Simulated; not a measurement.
# NdSn2, a composed functional: a self-consistent calculation at fixed positions

Program: an electronic-structure code (development build), plane waves with its own PAW datasets. The cell is a known structure type with other elements put in, at an estimated volume. It was generated, and needn't be a real material.

## Input

Lengths are in Å, energies in eV and positions fractional. Keys for the starting density, mixing and convergence are left out.

```yaml
crystal:
  lattice:
    - [0.0, 3.213657, 3.213657]
    - [3.213657, 0.0, 3.213657]
    - [3.213657, 3.213657, 0.0]
  atoms:
    - { symbol: Nd, position: [0.0, 0.0, 0.0] }
    - { symbol: Sn, position: [0.25, 0.25, 0.25] }
    - { symbol: Sn, position: [0.75, 0.75, 0.75] }
kpoints:
  mp_grid: { grid: [3, 3, 3], shift: [0, 0, 0] }
magnetization:
  spin_polarized: false
scf:
  occupations: { method: fermi_dirac }
hamiltonian:
  pseudopotentials: { kind: paw }
  xc: { exchange: pbe, correlation: pbe, exx: { coeff: 0.448 } }
basis:
  ecutwfc: 420
```

## Result

The hybrid ran on the mesh above. Its free energy and density were then corrected to a 5×5×5 mesh, by adding the change that a PBE run showed between the two meshes.

- Free energy: -19388.4326 eV per cell, -6462.8109 eV per atom (its zero depends on the PAW datasets)
- Valence electrons: 42
- Spin: not polarised

Electrons near each atom are the smooth valence density's integral over a sphere (radii in Å: Nd 1.40, Sn 1.40). The spheres may overlap, only waves up to 11 Å⁻¹ are summed, and the values aren't ionic charges.

| Atom | Electrons |
|---|---|
| Nd 1 | 12.17 |
| Sn 2 | 12.61 |
| Sn 3 | 12.61 |

Long-wave Fourier components of the smooth valence density, as the integral over the cell of the density times exp(-iG·r), in electrons:

| h k l | d, Å | Re | Im |
|---|---|---|---|
| 0 0 1 | 3.711 | 8.30 | 0.00 |
| 0 1 0 | 3.711 | 8.33 | 0.00 |
| 1 0 0 | 3.711 | 8.29 | 0.00 |
| 1 1 1 | 3.711 | 8.29 | 0.00 |
| 0 1 1 | 3.214 | -10.1 | 0.00 |
| 1 0 1 | 3.214 | -10.1 | 0.00 |
| 1 1 0 | 3.214 | -10.1 | 0.00 |
| 0 1 -1 | 2.272 | 16.5 | 0.00 |
| 1 0 -1 | 2.272 | 16.5 | 0.00 |
| 1 1 2 | 2.272 | 16.5 | 0.00 |
| 1 2 1 | 2.272 | 16.5 | 0.00 |
| 1 -1 0 | 2.272 | 16.4 | 0.00 |
| 2 1 1 | 2.272 | 16.4 | 0.00 |
| 0 1 2 | 1.938 | 2.82 | 0.00 |

A later search on this cell and these settings reached a lower state, so the state above isn't the ground state. Spin polarisation was switched off, and a magnetic state may lie much lower.
